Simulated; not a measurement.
# P2Zn2K2, a composed functional: a self-consistent calculation at fixed positions

Program: an electronic-structure code (development build), plane waves with its own PAW datasets. The cell matches entry 7221374 of the Crystallography Open Database, at 1.020 times its volume per atom.

## Input

Lengths are in Å, energies in eV and positions fractional. Keys for the starting density, mixing and convergence are left out.

```yaml
crystal:
  lattice:
    - [2.05839, 3.565233, 0.0]
    - [-2.05839, 3.565233, 0.0]
    - [0.0, 0.0, 10.206395]
  atoms:
    - { symbol: P, position: [0.3333, 0.3334, 0.25] }
    - { symbol: P, position: [0.6666, 0.6667, 0.75] }
    - { symbol: Zn, position: [0.3333, 0.3334, 0.75] }
    - { symbol: Zn, position: [0.6666, 0.6667, 0.25] }
    - { symbol: K, position: [0.0, 0.0, 0.0] }
    - { symbol: K, position: [0.0, 0.0, 0.5] }
kpoints:
  mp_grid: { grid: [5, 5, 2], shift: [0.0, 0.0, 0.5] }
magnetization:
  spin_polarized: false
scf:
  occupations: { method: fermi_dirac }
  lower_state_search: "off"
hamiltonian:
  pseudopotentials: { kind: paw }
  xc: { exchange: rpbe, correlation: pbe }
basis:
  ecutwfc: 420
```

## Result

- Free energy: -11253.6538 eV per cell, -1875.6090 eV per atom (its zero depends on the PAW datasets)
- Energy extrapolated to zero smearing: -11253.6536 eV per cell
- Valence electrons: 52
- k-points at the start of the run: 9
- Spin: not polarised

Electrons near each atom are the smooth valence density's integral over a sphere (radii in Å: P 1.39, Zn 1.40, K 1.40). The spheres may overlap, only waves up to 11 Å⁻¹ are summed, and the values aren't ionic charges.

| Atom | Electrons |
|---|---|
| P 1 | 4.54 |
| P 2 | 4.54 |
| Zn 3 | 11.36 |
| Zn 4 | 11.36 |
| K 5 | 7.84 |
| K 6 | 7.84 |

Long-wave Fourier components of the smooth valence density, as its integral over the cell times exp(-iG·r), in electrons:

| h k l | d, Å | Re | Im |
|---|---|---|---|
| 0 0 2 | 5.103 | -14.2 | 0.00 |
| 0 1 0 | 3.565 | -0.09 | 0.00 |
| 1 0 0 | 3.565 | -0.09 | 0.00 |
| 1 1 0 | 3.565 | -0.08 | 0.00 |
| 0 1 1 | 3.366 | 11.4 | 0.00 |
| 0 1 -1 | 3.366 | -11.4 | 0.00 |
| 1 0 1 | 3.366 | 11.4 | 0.00 |
| 1 0 -1 | 3.366 | -11.4 | 0.00 |
| 1 1 1 | 3.366 | -11.4 | 0.00 |
| 1 1 -1 | 3.366 | 11.4 | 0.00 |
| 0 1 2 | 2.923 | 19.9 | 0.00 |
| 0 1 -2 | 2.923 | 19.9 | 0.00 |
| 1 0 2 | 2.923 | 19.9 | 0.00 |
| 1 0 -2 | 2.923 | 19.9 | 0.00 |

This state isn't known to be the ground state.
